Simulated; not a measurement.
# Zr2Ir4Ge4, r2SCAN: a self-consistent calculation at fixed positions

Program: an electronic-structure code (development build), plane waves with its own PAW datasets. The cell is a known structure type with other elements put in, then strained and with its atoms displaced. It was generated, and needn't be a real material.

## Input

Lengths are in Å, energies in eV and positions fractional. Keys for the starting density, mixing and convergence are left out.

```yaml
crystal:
  lattice:
    - [4.181897, 0.048255, 0.000373]
    - [0.048255, 4.057467, -0.007152]
    - [0.000896, -0.017165, 9.617991]
  atoms:
    - { symbol: Zr, position: [0.251945, 0.240508, 0.741745] }
    - { symbol: Zr, position: [0.717874, 0.753079, 0.246169] }
    - { symbol: Ir, position: [0.266873, 0.217821, 0.377209] }
    - { symbol: Ir, position: [0.752775, 0.731935, 0.633763] }
    - { symbol: Ge, position: [0.732023, 0.234743, 0.499336] }
    - { symbol: Ge, position: [0.248029, 0.768219, 0.493833] }
    - { symbol: Ge, position: [0.249807, 0.246776, 0.117885] }
    - { symbol: Ge, position: [0.742796, 0.767041, 0.84807] }
    - { symbol: Ir, position: [0.774637, 0.216655, 0.997456] }
    - { symbol: Ir, position: [0.238688, 0.762512, 0.997163] }
kpoints:
  mp_grid: { grid: [4, 5, 2], shift: [0.0, 0.0, 0.5] }
magnetization:
  spin_polarized: false
scf:
  occupations: { method: fermi_dirac, width: 0.1235 }
  lower_state_search: "off"
hamiltonian:
  pseudopotentials: { kind: paw }
  xc: r2scan
basis:
  ecutwfc: 500
```

## Result

- Free energy: -73400.1745 eV per cell, -7340.0174 eV per atom (its zero depends on the PAW datasets)
- Energy extrapolated to zero smearing: -73400.0576 eV per cell
- Valence electrons: 148
- k-points at the start of the run: 20
- Spin: not polarised

Electrons near each atom are the smooth valence density's integral over a sphere (radii in Å: Zr 1.40, Ir 1.40, Ge 1.40). The spheres may overlap, only waves up to 11 Å⁻¹ are summed, and the values aren't ionic charges.

| Atom | Electrons |
|---|---|
| Zr 1 | 9.84 |
| Zr 2 | 9.82 |
| Ir 3 | 16.65 |
| Ir 4 | 16.73 |
| Ge 5 | 13.73 |
| Ge 6 | 13.85 |
| Ge 7 | 13.94 |
| Ge 8 | 14.14 |
| Ir 9 | 16.34 |
| Ir 10 | 16.33 |

Long-wave Fourier components of the smooth valence density, as its integral over the cell times exp(-iG·r), in electrons:

| h k l | d, Å | Re | Im |
|---|---|---|---|
| 0 0 1 | 9.618 | 0.45 | 2.62 |
| 0 0 2 | 4.809 | 29.5 | 0.03 |
| 1 0 0 | 4.181 | -1.60 | -0.32 |
| 0 1 0 | 4.057 | 9.16 | 0.32 |
| 1 0 1 | 3.835 | -15.2 | 1.46 |
| 1 0 -1 | 3.834 | 23.8 | -2.79 |
| 0 1 -1 | 3.743 | 19.5 | 1.18 |
| 0 1 1 | 3.733 | -17.1 | -2.09 |
| 0 0 3 | 3.206 | 1.89 | -7.13 |
| 1 0 2 | 3.156 | 4.85 | -7.30 |
| 1 0 -2 | 3.155 | 0.77 | -4.10 |
| 0 1 -2 | 3.106 | 4.09 | -9.72 |
| 0 1 2 | 3.095 | 4.68 | -1.25 |
| 1 1 0 | 2.946 | -11.4 | -1.36 |

This state isn't known to be the ground state.
